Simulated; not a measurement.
# Yb2Bi2Au2, PBE: a self-consistent calculation at fixed positions

Program: an electronic-structure code (development build), plane waves with its own PAW datasets. The cell matches entry 1510603 of the Crystallography Open Database, at 0.982 times its volume per atom.

## Input

Lengths are in Å, energies in eV and positions fractional. Keys for the starting density, mixing and convergence are left out.

```yaml
crystal:
  lattice:
    - [3.40199311, 6.80398622, 3.40199311]
    - [3.40199311, 0.0, 3.40199311]
    - [-3.40199311, 0.0, 3.40199311]
  atoms:
    - { symbol: Yb, position: [0.25, 0.25, 0.0] }
    - { symbol: Yb, position: [0.75, 0.25, 0.5] }
    - { symbol: Bi, position: [0.0, 0.5, 0.5] }
    - { symbol: Bi, position: [0.5, 0.5, 0.0] }
    - { symbol: Au, position: [0.0, 0.0, 0.0] }
    - { symbol: Au, position: [0.5, 0.0, 0.5] }
kpoints:
  mp_grid: { grid: [3, 5, 4], shift: [0.0, 0.5, 0.0] }
magnetization:
  spin_polarized: true
scf:
  occupations: { method: fermi_dirac }
hamiltonian:
  pseudopotentials: { kind: paw }
  xc: pbe
basis:
  ecutwfc: 420
```

## Result

- Free energy: -78683.3107 eV per cell, -13113.8851 eV per atom (its zero depends on the PAW datasets)
- Energy extrapolated to zero smearing: -78683.1630 eV per cell
- Valence electrons: 116
- k-points at the start of the run: 24
- Spin: collinear, with every site's spin moment under 0.01 μB

Electrons near each atom are the smooth valence density's integral over a sphere (radii in Å: Yb 1.40, Bi 1.40, Au 1.40). The spheres may overlap, only waves up to 11 Å⁻¹ are summed, and the values aren't ionic charges.

| Atom | Electrons |
|---|---|
| Yb 1 | 22.20 |
| Yb 2 | 22.20 |
| Bi 3 | 12.98 |
| Bi 4 | 12.98 |
| Au 5 | 17.81 |
| Au 6 | 17.81 |

Long-wave Fourier components of the smooth valence density, as the integral over the cell of the density times exp(-iG·r), in electrons:

| h k l | d, Å | Re | Im |
|---|---|---|---|
| 1 0 -1 | 3.928 | 8.24 | -37.5 |
| 2 1 0 | 3.928 | 8.25 | 37.5 |
| 0 1 0 | 3.928 | 8.25 | -37.5 |
| 1 0 1 | 3.928 | 8.24 | -37.5 |
| 1 1 1 | 3.402 | 8.61 | 0.00 |
| 1 1 -1 | 3.402 | 8.61 | 0.00 |
| 2 0 0 | 3.402 | 8.61 | 0.00 |
| 0 0 2 | 2.406 | 58.6 | 0.00 |
| 1 -1 -1 | 2.406 | 58.6 | 0.00 |
| 3 1 1 | 2.406 | 58.6 | 0.00 |
| 3 1 -1 | 2.406 | 58.6 | 0.00 |
| 1 -1 1 | 2.406 | 58.6 | 0.00 |
| 2 2 0 | 2.406 | 58.6 | 0.00 |
| 3 0 -1 | 2.051 | 5.60 | 24.3 |

This state isn't known to be the ground state.
